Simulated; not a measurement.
# Pd3, r2SCAN: a self-consistent calculation at fixed positions

Program: an electronic-structure code (development build), plane waves with its own PAW datasets. The cell is a crystal's, with a point defect. It was generated, and needn't be a real material.

## Input

Lengths are in Å, energies in eV and positions fractional. Keys for the starting density, mixing and convergence are left out.

```yaml
crystal:
  lattice:
    - [3.96809, -0.006169, 0.012304]
    - [-0.006169, 3.912994, 0.006062]
    - [0.012304, 0.006062, 3.903907]
  atoms:
    - { symbol: Pd, position: [0.006395, 0.479259, 0.487963] }
    - { symbol: Pd, position: [0.433247, 0.976848, 0.522151] }
    - { symbol: Pd, position: [0.546817, 0.495981, 0.044207] }
kpoints:
  mp_grid: { grid: [5, 5, 5], shift: [0.0, 0.0, 0.0] }
magnetization:
  spin_polarized: false
scf:
  occupations: { method: methfessel_paxton, width: 0.2385 }
  lower_state_search: "off"
hamiltonian:
  pseudopotentials: { kind: paw }
  xc: r2scan
basis:
  ecutwfc: 500
```

## Result

- Free energy: -20955.3634 eV per cell, -6985.1211 eV per atom (its zero depends on the PAW datasets)
- Energy extrapolated to zero smearing: -20955.3611 eV per cell
- Valence electrons: 54
- k-points at the start of the run: 63
- Spin: not polarised

Electrons near each atom are the smooth valence density's integral over a sphere (radii in Å: Pd 1.40). The spheres may overlap, only waves up to 11 Å⁻¹ are summed, and the values aren't ionic charges.

| Atom | Electrons |
|---|---|
| Pd 1 | 17.20 |
| Pd 2 | 17.16 |
| Pd 3 | 17.16 |

Long-wave Fourier components of the smooth valence density, as its integral over the cell times exp(-iG·r), in electrons:

| h k l | d, Å | Re | Im |
|---|---|---|---|
| 1 0 0 | 3.968 | -12.0 | -2.19 |
| 0 1 0 | 3.913 | -13.7 | -0.13 |
| 0 0 1 | 3.904 | -14.1 | -2.93 |
| 1 0 1 | 2.792 | -9.62 | 8.61 |
| 1 -1 0 | 2.791 | -10.9 | -4.54 |
| 1 1 0 | 2.782 | -9.56 | -9.74 |
| 1 0 -1 | 2.774 | -12.4 | 7.21 |
| 0 1 1 | 2.768 | -10.7 | 4.89 |
| 0 1 -1 | 2.759 | -9.90 | -5.71 |
| 1 1 1 | 2.273 | 24.3 | 0.52 |
| 1 -1 1 | 2.272 | 24.9 | -4.62 |
| 1 -1 -1 | 2.268 | 25.4 | 1.02 |
| 1 1 -1 | 2.258 | 24.2 | 5.88 |
| 2 0 0 | 1.984 | 18.4 | 0.79 |

This state isn't known to be the ground state.
